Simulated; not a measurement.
# Ti2S, a composed functional: a self-consistent calculation at fixed positions

Program: an electronic-structure code (development build), plane waves with its own PAW datasets. The cell is a known structure type with other elements put in, then strained and with its atoms displaced. It was generated, and needn't be a real material.

## Input

Lengths are in Å, energies in eV and positions fractional. Keys for the starting density, mixing and convergence are left out.

```yaml
crystal:
  lattice:
    - [0.018979, 3.338682, 3.34435]
    - [3.306499, 0.027539, 3.33579]
    - [3.313999, 3.337621, 0.02004]
  atoms:
    - { symbol: Ti, position: [0.260806, 0.23597, 0.263968] }
    - { symbol: Ti, position: [0.776846, 0.729367, 0.758055] }
    - { symbol: S, position: [0.999615, 0.982706, 0.007191] }
kpoints:
  mp_grid: { grid: [5, 5, 5], shift: [0.0, 0.5, 0.0] }
magnetization:
  spin_polarized: false
scf:
  occupations: { method: fermi_dirac }
  lower_state_search: "off"
hamiltonian:
  pseudopotentials: { kind: paw }
  xc: { exchange: r2scan, correlation: pbe }
basis:
  ecutwfc: 500
```

## Result

- Free energy: -5913.6692 eV per cell, -1971.2231 eV per atom (its zero depends on the PAW datasets)
- Energy extrapolated to zero smearing: -5913.6179 eV per cell
- Valence electrons: 30
- k-points at the start of the run: 63
- Spin: not polarised

Electrons near each atom are the smooth valence density's integral over a sphere (radii in Å: Ti 1.40, S 1.32). The spheres may overlap, only waves up to 11 Å⁻¹ are summed, and the values aren't ionic charges.

| Atom | Electrons |
|---|---|
| Ti 1 | 10.45 |
| Ti 2 | 10.45 |
| S 3 | 5.26 |

Long-wave Fourier components of the smooth valence density, as its integral over the cell times exp(-iG·r), in electrons:

| h k l | d, Å | Re | Im |
|---|---|---|---|
| 1 1 1 | 3.857 | 3.38 | 0.25 |
| 1 0 0 | 3.828 | 4.44 | -0.10 |
| 0 0 1 | 3.826 | 3.23 | -0.14 |
| 0 1 0 | 3.815 | 3.17 | 0.34 |
| 1 1 0 | 3.330 | -12.5 | 0.52 |
| 1 0 1 | 3.324 | -12.2 | 2.80 |
| 0 1 1 | 3.301 | -12.4 | -0.41 |
| 2 1 1 | 2.363 | 13.0 | -2.19 |
| 1 1 2 | 2.352 | 13.0 | -1.69 |
| 1 2 1 | 2.348 | 13.1 | 0.60 |
| 0 1 -1 | 2.343 | 12.9 | 2.28 |
| 1 0 -1 | 2.340 | 13.0 | -0.50 |
| 1 -1 0 | 2.333 | 12.7 | -2.75 |
| 2 2 1 | 2.014 | 1.08 | 0.10 |

This state isn't known to be the ground state.
